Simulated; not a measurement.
# Pt4Si4Nd2, PBE: a self-consistent calculation at fixed positions

Program: an electronic-structure code (development build), plane waves with its own PAW datasets. The cell is strained, with displaced atoms. It was generated, and needn't be a real material.

## Input

Lengths are in Å, energies in eV and positions fractional. Keys for the starting density, mixing and convergence are left out.

```yaml
crystal:
  lattice:
    - [-2.104472, 6.310828, 4.894374]
    - [4.213141, -0.00612, 0.009763]
    - [2.092231, 2.086905, -4.877982]
  atoms:
    - { symbol: Pt, position: [0.392178, 0.256331, 0.874163] }
    - { symbol: Pt, position: [0.86115, 0.302583, 0.345099] }
    - { symbol: Pt, position: [0.133595, 0.764496, 0.618122] }
    - { symbol: Pt, position: [0.63548, 0.791862, 0.146877] }
    - { symbol: Si, position: [0.176129, 0.387787, 0.423463] }
    - { symbol: Si, position: [0.675327, 0.355435, 0.947251] }
    - { symbol: Si, position: [0.308584, 0.620588, 0.100276] }
    - { symbol: Si, position: [0.799529, 0.63364, 0.564353] }
    - { symbol: Nd, position: [0.994975, 0.014662, 0.012652] }
    - { symbol: Nd, position: [0.476162, 0.001788, 0.501138] }
kpoints:
  mp_grid: { grid: [3, 5, 4], shift: [0.0, 0.5, 0.5] }
magnetization:
  spin_polarized: false
scf:
  occupations: { method: fermi_dirac }
  lower_state_search: "off"
hamiltonian:
  pseudopotentials: { kind: paw }
  xc: pbe
basis:
  ecutwfc: 420
```

## Result

- Free energy: -67302.9176 eV per cell, -6730.2918 eV per atom (its zero depends on the PAW datasets)
- Energy extrapolated to zero smearing: -67302.3253 eV per cell
- Valence electrons: 116
- k-points at the start of the run: 30
- Spin: not polarised

Electrons near each atom are the smooth valence density's integral over a sphere (radii in Å: Pt 1.40, Si 1.40, Nd 1.40). The spheres may overlap, only waves up to 11 Å⁻¹ are summed, and the values aren't ionic charges.

| Atom | Electrons |
|---|---|
| Pt 1 | 17.27 |
| Pt 2 | 17.33 |
| Pt 3 | 17.19 |
| Pt 4 | 17.40 |
| Si 5 | 3.97 |
| Si 6 | 4.44 |
| Si 7 | 3.68 |
| Si 8 | 3.79 |
| Nd 9 | 11.54 |
| Nd 10 | 11.58 |

Long-wave Fourier components of the smooth valence density, as its integral over the cell times exp(-iG·r), in electrons:

| h k l | d, Å | Re | Im |
|---|---|---|---|
| 1 0 0 | 7.727 | -2.18 | 1.02 |
| 0 0 1 | 5.138 | -0.08 | -5.22 |
| 1 0 -1 | 4.887 | -37.8 | 6.37 |
| 0 1 0 | 3.876 | 11.7 | -0.69 |
| 2 0 0 | 3.863 | 8.96 | 2.11 |
| 1 -1 -1 | 3.862 | 8.92 | 2.17 |
| 1 0 1 | 3.852 | 16.3 | 1.08 |
| 1 -1 0 | 3.704 | -5.24 | -3.89 |
| 0 1 1 | 3.690 | 3.63 | -4.19 |
| 2 0 -1 | 3.550 | 3.48 | -2.46 |
| 1 1 0 | 3.266 | -1.90 | 0.15 |
| 2 -1 -1 | 3.260 | 6.94 | 1.38 |
| 2 -1 0 | 2.978 | -24.9 | -1.06 |
| 1 1 1 | 2.970 | -24.9 | 8.17 |

This state isn't known to be the ground state.
